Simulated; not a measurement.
# MoSi, a composed functional: a self-consistent calculation at fixed positions

Program: an electronic-structure code (development build), plane waves with its own PAW datasets. The cell is a known structure type with other elements put in, at an estimated volume. It was generated, and needn't be a real material.

## Input

Lengths are in Å, energies in eV and positions fractional. Keys for the starting density, mixing and convergence are left out.

```yaml
crystal:
  lattice:
    - [1.60837099, 2.78577923, 0.0]
    - [-1.60837099, 2.78577923, 0.0]
    - [0.0, 0.0, 3.13985856]
  atoms:
    - { symbol: Mo, position: [0.0, 0.0, 0.0], spin: 2.0 }
    - { symbol: Si, position: [0.66667, 0.66666, 0.5] }
kpoints:
  mp_grid: { grid: [4, 4, 4], shift: [0, 0, 0] }
magnetization:
  spin_polarized: true
scf:
  occupations: { method: fermi_dirac }
hamiltonian:
  pseudopotentials: { kind: paw }
  xc:
    exchange: hjs_pbesol
    correlation: pbesol
    exx: { coeff: 0.333, omega: 0.247 }
basis:
  ecutwfc: 420
```

## Result

The hybrid ran on the mesh above. Its free energy and density were then corrected to a 6×6×6 mesh, by adding the change that a PBEsol run showed between the two meshes.

- Free energy: -5549.7600 eV per cell, -2774.8800 eV per atom (its zero depends on the PAW datasets)
- Valence electrons: 18
- k-points at the start of the run: 12
- Spin: collinear, with every site's spin moment under 0.01 μB

Electrons near each atom are the smooth valence density's integral over a sphere (radii in Å: Mo 1.40, Si 1.40). The spheres may overlap, only waves up to 11 Å⁻¹ are summed, and the values aren't ionic charges.

| Atom | Electrons |
|---|---|
| Mo 1 | 13.06 |
| Si 2 | 4.17 |

Long-wave Fourier components of the smooth valence density, as its integral over the cell times exp(-iG·r), in electrons:

| h k l | d, Å | Re | Im |
|---|---|---|---|
| 0 0 1 | 3.140 | 6.81 | 0.00 |
| 1 1 0 | 2.786 | 6.67 | -0.72 |
| 0 1 0 | 2.786 | 6.67 | 0.72 |
| 1 0 0 | 2.786 | 6.67 | 0.72 |
| 0 1 1 | 2.084 | 4.62 | -0.09 |
| 0 1 -1 | 2.084 | 4.62 | -0.09 |
| 1 0 1 | 2.084 | 4.62 | -0.09 |
| 1 0 -1 | 2.084 | 4.62 | -0.09 |
| 1 1 1 | 2.084 | 4.62 | 0.09 |
| 1 1 -1 | 2.084 | 4.62 | 0.09 |
| 1 2 0 | 1.608 | 2.55 | 0.00 |
| 2 1 0 | 1.608 | 2.55 | 0.00 |
| 1 -1 0 | 1.608 | 2.55 | 0.00 |
| 0 0 2 | 1.570 | 2.16 | 0.00 |

This state isn't known to be the ground state.
